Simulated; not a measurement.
# Na2Gd2S6InBi, PBE: a self-consistent calculation at fixed positions

Program: an electronic-structure code (development build), plane waves with its own PAW datasets. The cell is a stack of two films. It was generated, and needn't be a real material.

## Input

Lengths are in Å, energies in eV and positions fractional. Keys for the starting density, mixing and convergence are left out.

```yaml
crystal:
  lattice:
    - [8.506606, 0.120498, 0.08142]
    - [-0.955346, 4.005873, 0.00499]
    - [0.094977, 0.03637, 9.816238]
  atoms:
    - { symbol: Na, position: [0.727055, 0.394699, 0.034473] }
    - { symbol: Na, position: [0.476635, 0.790912, 0.329006] }
    - { symbol: Gd, position: [0.126576, 0.098945, 0.189789] }
    - { symbol: Gd, position: [0.841829, 0.448174, 0.471604] }
    - { symbol: S, position: [0.425115, 0.260778, 0.099048] }
    - { symbol: S, position: [0.150026, 0.619412, 0.401458] }
    - { symbol: S, position: [0.802045, 0.955995, 0.259556] }
    - { symbol: S, position: [0.533911, 0.287375, 0.562074] }
    - { symbol: In, position: [0.74868, 0.236925, 0.739283] }
    - { symbol: Bi, position: [0.201293, 0.952648, 0.901059] }
    - { symbol: S, position: [0.049459, 0.893288, 0.651875] }
    - { symbol: S, position: [0.440835, 0.566238, 0.814866] }
kpoints:
  mp_grid: { grid: [2, 5, 2], shift: [0.5, 0.5, 0.5] }
magnetization:
  spin_polarized: false
scf:
  occupations: { method: fermi_dirac }
  lower_state_search: "off"
hamiltonian:
  pseudopotentials: { kind: paw }
  xc: pbe
basis:
  ecutwfc: 420
```

## Result

- Free energy: -45037.8864 eV per cell, -3753.1572 eV per atom (its zero depends on the PAW datasets)
- Energy extrapolated to zero smearing: -45036.9807 eV per cell
- Valence electrons: 118
- k-points at the start of the run: 10
- Spin: not polarised

Electrons near each atom are the smooth valence density's integral over a sphere (radii in Å: Na 1.40, Gd 1.40, S 1.32, In 1.40, Bi 1.40). The spheres may overlap, only waves up to 11 Å⁻¹ are summed, and the values aren't ionic charges.

| Atom | Electrons |
|---|---|
| Na 1 | 8.27 |
| Na 2 | 8.24 |
| Gd 3 | 15.85 |
| Gd 4 | 15.86 |
| S 5 | 5.26 |
| S 6 | 5.25 |
| S 7 | 5.30 |
| S 8 | 5.18 |
| In 9 | 11.39 |
| Bi 10 | 12.67 |
| S 11 | 5.09 |
| S 12 | 4.96 |

Long-wave Fourier components of the smooth valence density, as its integral over the cell times exp(-iG·r), in electrons:

| h k l | d, Å | Re | Im |
|---|---|---|---|
| 0 0 1 | 9.815 | -2.21 | -8.10 |
| 1 0 0 | 8.301 | 9.64 | 3.88 |
| 1 0 1 | 6.403 | -12.7 | -23.6 |
| 1 0 -1 | 6.276 | 2.96 | -13.4 |
| 0 0 2 | 4.907 | -3.73 | 4.13 |
| 1 0 2 | 4.263 | 6.39 | 4.18 |
| 1 0 -2 | 4.187 | -4.85 | 12.4 |
| 2 0 0 | 4.151 | -15.8 | -6.56 |
| 0 1 0 | 4.019 | 4.05 | -15.4 |
| 1 -1 0 | 3.973 | -7.88 | -22.7 |
| 2 0 1 | 3.851 | -14.8 | -23.2 |
| 2 0 -1 | 3.795 | -9.14 | -5.96 |
| 0 1 1 | 3.728 | 19.4 | -10.5 |
| 0 1 -1 | 3.710 | 12.3 | -1.54 |

This state isn't known to be the ground state.
